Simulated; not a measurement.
# Li6Ru2, r2SCAN: a self-consistent calculation at fixed positions

Program: an electronic-structure code (development build), plane waves with its own PAW datasets. The cell is a known structure type with other elements put in, at an estimated volume. It was generated, and needn't be a real material.

## Input

Lengths are in Å, energies in eV and positions fractional. Keys for the starting density, mixing and convergence are left out.

```yaml
crystal:
  lattice:
    - [2.89506934, 0.0, 0.0]
    - [1.44753467, -4.57212646, 0.0]
    - [0.0, 0.0, -7.6813055]
  atoms:
    - { symbol: Li, position: [0.0778, 0.8444, 0.75] }
    - { symbol: Li, position: [0.9222, 0.1556, 0.25] }
    - { symbol: Li, position: [0.3678, 0.2644, 0.9467] }
    - { symbol: Li, position: [0.6322, 0.7356, 0.4467] }
    - { symbol: Li, position: [0.6322, 0.7356, 0.0533] }
    - { symbol: Li, position: [0.3678, 0.2644, 0.5533] }
    - { symbol: Ru, position: [0.778, 0.444, 0.75] }
    - { symbol: Ru, position: [0.222, 0.556, 0.25] }
kpoints:
  mp_grid: { grid: [6, 4, 3], shift: [0.5, 0.0, 0.0] }
magnetization:
  spin_polarized: false
scf:
  occupations: { method: fermi_dirac }
  lower_state_search: "off"
hamiltonian:
  pseudopotentials: { kind: paw }
  xc: r2scan
basis:
  ecutwfc: 500
```

## Result

- Free energy: -13007.3302 eV per cell, -1625.9163 eV per atom (its zero depends on the PAW datasets)
- Energy extrapolated to zero smearing: -13007.2394 eV per cell
- Valence electrons: 50
- k-points at the start of the run: 24
- Spin: not polarised

Electrons near each atom are the smooth valence density's integral over a sphere (radii in Å: Li 1.40, Ru 1.40). The spheres may overlap, only waves up to 11 Å⁻¹ are summed, and the values aren't ionic charges.

| Atom | Electrons |
|---|---|
| Li 1 | 3.20 |
| Li 2 | 3.20 |
| Li 3 | 3.39 |
| Li 4 | 3.39 |
| Li 5 | 3.39 |
| Li 6 | 3.39 |
| Ru 7 | 15.27 |
| Ru 8 | 15.27 |

Long-wave Fourier components of the smooth valence density, as its integral over the cell times exp(-iG·r), in electrons:

| h k l | d, Å | Re | Im |
|---|---|---|---|
| 0 1 0 | 4.572 | -22.5 | 0.00 |
| 0 1 1 | 3.929 | 7.47 | 0.00 |
| 0 1 -1 | 3.929 | -7.47 | 0.00 |
| 0 0 2 | 3.841 | -21.1 | 0.00 |
| 0 1 2 | 2.941 | 15.1 | 0.00 |
| 0 1 -2 | 2.941 | 15.1 | 0.00 |
| 1 0 0 | 2.760 | 1.57 | 0.00 |
| 1 1 0 | 2.760 | 1.57 | 0.00 |
| 1 0 1 | 2.598 | -13.2 | 0.00 |
| 1 0 -1 | 2.598 | 13.2 | 0.00 |
| 1 1 1 | 2.598 | 13.2 | 0.00 |
| 1 1 -1 | 2.598 | -13.2 | 0.00 |
| 0 2 0 | 2.286 | 3.18 | 0.00 |
| 1 0 2 | 2.241 | -8.44 | 0.00 |

This state isn't known to be the ground state.
